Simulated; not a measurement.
# Eu2Rh6, PBE: a self-consistent calculation at fixed positions

Program: an electronic-structure code (development build), plane waves with its own PAW datasets. The cell is disordered. It was generated, and needn't be a real material.

## Input

Lengths are in Å, energies in eV and positions fractional. Keys for the starting density, mixing and convergence are left out.

```yaml
crystal:
  lattice:
    - [4.630337, -0.030376, -0.302302]
    - [-0.195321, 5.976787, -0.074945]
    - [-0.082405, 0.794124, 5.004062]
  atoms:
    - { symbol: Eu, position: [0.139739, 0.518782, 0.339] }
    - { symbol: Eu, position: [0.607196, 0.289278, 0.094539] }
    - { symbol: Rh, position: [0.155264, 0.005372, 0.965327] }
    - { symbol: Rh, position: [0.670338, 0.555606, 0.61298] }
    - { symbol: Rh, position: [0.989958, 0.926629, 0.513119] }
    - { symbol: Rh, position: [0.254992, 0.647058, 0.827195] }
    - { symbol: Rh, position: [0.566712, 0.113406, 0.622439] }
    - { symbol: Rh, position: [0.592807, 0.824752, 0.20271] }
kpoints:
  mp_grid: { grid: [4, 3, 4], shift: [0.0, 0.5, 0.0] }
magnetization:
  spin_polarized: false
scf:
  occupations: { method: fermi_dirac }
  lower_state_search: "off"
hamiltonian:
  pseudopotentials: { kind: paw }
  xc: pbe
basis:
  ecutwfc: 420
```

## Result

- Free energy: -55936.3492 eV per cell, -6992.0436 eV per atom (its zero depends on the PAW datasets)
- Energy extrapolated to zero smearing: -55935.6126 eV per cell
- Valence electrons: 136
- k-points at the start of the run: 26
- Spin: not polarised

Electrons near each atom are the smooth valence density's integral over a sphere (radii in Å: Eu 1.40, Rh 1.40). The spheres may overlap, only waves up to 11 Å⁻¹ are summed, and the values aren't ionic charges.

| Atom | Electrons |
|---|---|
| Eu 1 | 15.15 |
| Eu 2 | 15.12 |
| Rh 3 | 16.42 |
| Rh 4 | 16.57 |
| Rh 5 | 16.56 |
| Rh 6 | 16.64 |
| Rh 7 | 16.30 |
| Rh 8 | 16.50 |

Long-wave Fourier components of the smooth valence density, as its integral over the cell times exp(-iG·r), in electrons:

| h k l | d, Å | Re | Im |
|---|---|---|---|
| 0 1 0 | 5.915 | 5.66 | 14.6 |
| 0 0 1 | 4.999 | -6.50 | 3.53 |
| 1 0 0 | 4.623 | -11.6 | -0.93 |
| 0 1 1 | 4.118 | 4.61 | -3.82 |
| 1 -1 0 | 3.691 | -5.03 | -9.04 |
| 1 1 0 | 3.596 | 15.9 | 11.9 |
| 0 1 -1 | 3.576 | 5.49 | -6.64 |
| 1 0 -1 | 3.532 | -12.5 | -14.8 |
| 1 0 1 | 3.271 | -1.42 | -15.6 |
| 1 -1 -1 | 3.208 | -20.4 | -1.32 |
| 0 2 0 | 2.958 | 18.2 | -8.98 |
| 1 1 1 | 2.957 | 9.86 | 5.32 |
| 1 1 -1 | 2.883 | 7.25 | -26.8 |
| 1 -1 1 | 2.777 | 7.77 | -1.24 |

This state isn't known to be the ground state.
